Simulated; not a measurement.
# AlC4O4, PBE: a self-consistent calculation at fixed positions

Program: an electronic-structure code (development build), plane waves with its own PAW datasets. The system is an isolated atom, molecule or cluster in a periodic box.

## Input

Lengths are in Å, energies in eV and positions fractional. Keys for the starting density, mixing and convergence are left out.

```yaml
crystal:
  lattice:
    - [11.709461, 0.0, 0.0]
    - [0.0, 11.709461, 0.0]
    - [0.0, 0.0, 11.709461]
  atoms:
    - { symbol: Al, position: [0.5, 0.5, 0.5] }
    - { symbol: C, position: [0.600560785, 0.600560785, 0.600560785] }
    - { symbol: O, position: [0.657263038, 0.657263038, 0.657263038] }
    - { symbol: C, position: [0.600560785, 0.399439215, 0.399439215] }
    - { symbol: O, position: [0.657263038, 0.342736962, 0.342736962] }
    - { symbol: C, position: [0.399439215, 0.600560785, 0.399439215] }
    - { symbol: O, position: [0.342736962, 0.657263038, 0.342736962] }
    - { symbol: C, position: [0.399439215, 0.399439215, 0.600560785] }
    - { symbol: O, position: [0.342736962, 0.342736962, 0.657263038] }
  symmetry: { detect: false, time_reversal: true }
kpoints:
  mp_grid: { grid: [1, 1, 1], shift: [0.0, 0.0, 0.0] }
magnetization:
  spin_polarized: false
scf:
  occupations: { method: fermi_dirac }
  lower_state_search: "off"
hamiltonian:
  pseudopotentials: { kind: paw }
  xc: pbe
basis:
  ecutwfc: 420
```

## Result

- Free energy: -3801.7408 eV per cell, -422.4156 eV per atom (its zero depends on the PAW datasets)
- Energy extrapolated to zero smearing: -3801.5225 eV per cell
- Valence electrons: 43
- k-points at the start of the run: 1
- Spin: not polarised

Electrons near each atom are the smooth valence density's integral over a sphere (radii in Å: Al 1.40, C 1.06, O 0.95). The spheres may overlap, only waves up to 11 Å⁻¹ are summed, and the values aren't ionic charges.

| Atom | Electrons |
|---|---|
| Al 1 | 2.50 |
| C 2 | 4.81 |
| O 3 | 5.96 |
| C 4 | 4.81 |
| O 5 | 5.96 |
| C 6 | 4.81 |
| O 7 | 5.96 |
| C 8 | 4.81 |
| O 9 | 5.96 |

Long-wave Fourier components of the smooth valence density, as its integral over the cell times exp(-iG·r), in electrons:

| h k l | d, Å | Re | Im |
|---|---|---|---|
| 0 0 1 | 11.710 | -27.8 | 0.00 |
| 0 1 0 | 11.710 | -27.8 | 0.00 |
| 1 0 0 | 11.710 | -27.8 | 0.00 |
| 0 1 1 | 8.280 | 18.8 | 0.00 |
| 0 1 -1 | 8.280 | 18.8 | 0.00 |
| 1 0 1 | 8.280 | 18.8 | 0.00 |
| 1 0 -1 | 8.280 | 18.8 | 0.00 |
| 1 1 0 | 8.280 | 18.8 | 0.00 |
| 1 -1 0 | 8.280 | 18.8 | 0.00 |
| 1 1 1 | 6.761 | -13.2 | -16.1 |
| 1 1 -1 | 6.761 | -13.2 | 16.1 |
| 1 -1 1 | 6.761 | -13.2 | 16.1 |
| 1 -1 -1 | 6.761 | -13.2 | -16.1 |
| 0 0 2 | 5.855 | -2.84 | 0.00 |

This state isn't known to be the ground state.
